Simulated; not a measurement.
# Al2Br2, Hartree-Fock: a self-consistent calculation at fixed positions

Program: an electronic-structure code (development build), plane waves with its own PAW datasets. The cell is a known structure type with other elements put in, at an estimated volume. It was generated, and needn't be a real material.

## Input

Lengths are in Å, energies in eV and positions fractional. Keys for the starting density, mixing and convergence are left out.

```yaml
crystal:
  lattice:
    - [4.634965, 0.0, 0.0]
    - [0.0, 4.634965, 0.0]
    - [0.0, 0.0, 4.688884]
  atoms:
    - { symbol: Al, position: [0.0, 0.5, 0.5] }
    - { symbol: Al, position: [0.5, 0.0, 0.5] }
    - { symbol: Br, position: [0.0, 0.0, 0.0] }
    - { symbol: Br, position: [0.5, 0.5, 0.0] }
kpoints:
  mp_grid: { grid: [3, 3, 2], shift: [0, 0, 0] }
magnetization:
  spin_polarized: false
scf:
  occupations: { method: methfessel_paxton, width: 0.0177 }
hamiltonian:
  pseudopotentials: { kind: paw }
  xc: hf
basis:
  ecutwfc: 420
```

## Result

The hybrid ran on the mesh above. Its free energy and density were then corrected to a 4×4×4 mesh, by adding the change that a PBE run showed between the two meshes.

- Free energy: -6539.2938 eV per cell, -1634.8234 eV per atom (its zero depends on the PAW datasets)
- Valence electrons: 20
- k-points at the start of the run: 6
- Spin: not polarised

Electrons near each atom are the smooth valence density's integral over a sphere (radii in Å: Al 1.40, Br 1.40). The spheres may overlap, only waves up to 11 Å⁻¹ are summed, and the values aren't ionic charges.

| Atom | Electrons |
|---|---|
| Al 1 | 1.50 |
| Al 2 | 1.50 |
| Br 3 | 6.20 |
| Br 4 | 6.20 |

Long-wave Fourier components of the smooth valence density, as the integral over the cell of the density times exp(-iG·r), in electrons:

| h k l | d, Å | Re | Im |
|---|---|---|---|
| 0 0 1 | 4.689 | 7.50 | 0.00 |
| 1 1 0 | 3.277 | 5.64 | 0.00 |
| 1 -1 0 | 3.277 | 5.64 | 0.00 |
| 1 1 1 | 2.686 | 5.09 | 0.00 |
| 1 1 -1 | 2.686 | 5.09 | 0.00 |
| 1 -1 1 | 2.686 | 5.09 | 0.00 |
| 1 -1 -1 | 2.686 | 5.09 | 0.00 |
| 0 0 2 | 2.344 | 3.23 | 0.00 |
| 0 2 0 | 2.317 | 2.99 | 0.00 |
| 2 0 0 | 2.317 | 2.99 | 0.00 |
| 0 2 1 | 2.078 | 1.82 | 0.00 |
| 0 2 -1 | 2.078 | 1.82 | 0.00 |
| 2 0 1 | 2.078 | 1.82 | 0.00 |
| 2 0 -1 | 2.078 | 1.82 | 0.00 |

This state isn't known to be the ground state.
